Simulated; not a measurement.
# O4Cu2Ag2, a composed functional: a self-consistent calculation at fixed positions

Program: an electronic-structure code (development build), plane waves with its own PAW datasets. The cell matches entry 1509290 of the Crystallography Open Database, at 1.024 times its volume per atom.

## Input

Lengths are in Å, energies in eV and positions fractional. Keys for the starting density, mixing and convergence are left out.

```yaml
crystal:
  lattice:
    - [5.9130512, 0.0, 0.0]
    - [0.0, 2.82885321, 0.0]
    - [-1.90383575, 0.0, 5.82271782]
  atoms:
    - { symbol: O, position: [0.2969, 0.504, 0.3561] }
    - { symbol: O, position: [0.7031, 0.004, 0.1439] }
    - { symbol: O, position: [0.7031, 0.496, 0.6439] }
    - { symbol: O, position: [0.2969, 0.996, 0.8561] }
    - { symbol: Cu, position: [0.5, 0.0, 0.5] }
    - { symbol: Cu, position: [0.5, 0.5, 0.0] }
    - { symbol: Ag, position: [0.0, 0.0, 0.0] }
    - { symbol: Ag, position: [0.0, 0.5, 0.5] }
kpoints:
  mp_grid: { grid: [3, 6, 3], shift: [0.0, 0.0, 0.0] }
magnetization:
  spin_polarized: false
scf:
  occupations: { method: fermi_dirac }
  lower_state_search: "off"
hamiltonian:
  pseudopotentials: { kind: paw }
  xc: { exchange: pbe, correlation: lda }
basis:
  ecutwfc: 420
```

## Result

- Free energy: -30896.1198 eV per cell, -3862.0150 eV per atom (its zero depends on the PAW datasets)
- Energy extrapolated to zero smearing: -30896.0806 eV per cell
- Valence electrons: 100
- k-points at the start of the run: 20
- Spin: not polarised

Electrons near each atom are the smooth valence density's integral over a sphere (radii in Å: O 0.95, Cu 1.40, Ag 1.40). The spheres may overlap, only waves up to 11 Å⁻¹ are summed, and the values aren't ionic charges.

| Atom | Electrons |
|---|---|
| O 1 | 5.63 |
| O 2 | 5.63 |
| O 3 | 5.63 |
| O 4 | 5.63 |
| Cu 5 | 19.38 |
| Cu 6 | 19.38 |
| Ag 7 | 17.98 |
| Ag 8 | 17.98 |

Long-wave Fourier components of the smooth valence density, as its integral over the cell times exp(-iG·r), in electrons:

| h k l | d, Å | Re | Im |
|---|---|---|---|
| 1 0 0 | 5.620 | -7.72 | 0.00 |
| 1 0 -2 | 2.993 | -18.7 | 0.00 |
| 0 0 2 | 2.911 | 49.0 | 0.00 |
| 2 0 0 | 2.810 | 37.9 | 0.00 |
| 0 1 1 | 2.545 | 5.15 | 0.00 |
| 0 1 -1 | 2.545 | 5.15 | 0.00 |
| 1 1 0 | 2.527 | 0.38 | 0.00 |
| 1 -1 0 | 2.527 | -0.38 | 0.00 |
| 1 1 -1 | 2.446 | 33.2 | 0.00 |
| 1 -1 -1 | 2.446 | 33.2 | 0.00 |
| 2 0 -2 | 2.435 | 58.4 | 0.00 |
| 1 0 2 | 2.309 | 9.19 | 0.00 |
| 1 1 1 | 2.208 | 51.5 | 0.00 |
| 1 -1 1 | 2.208 | 51.5 | 0.00 |

This state isn't known to be the ground state.
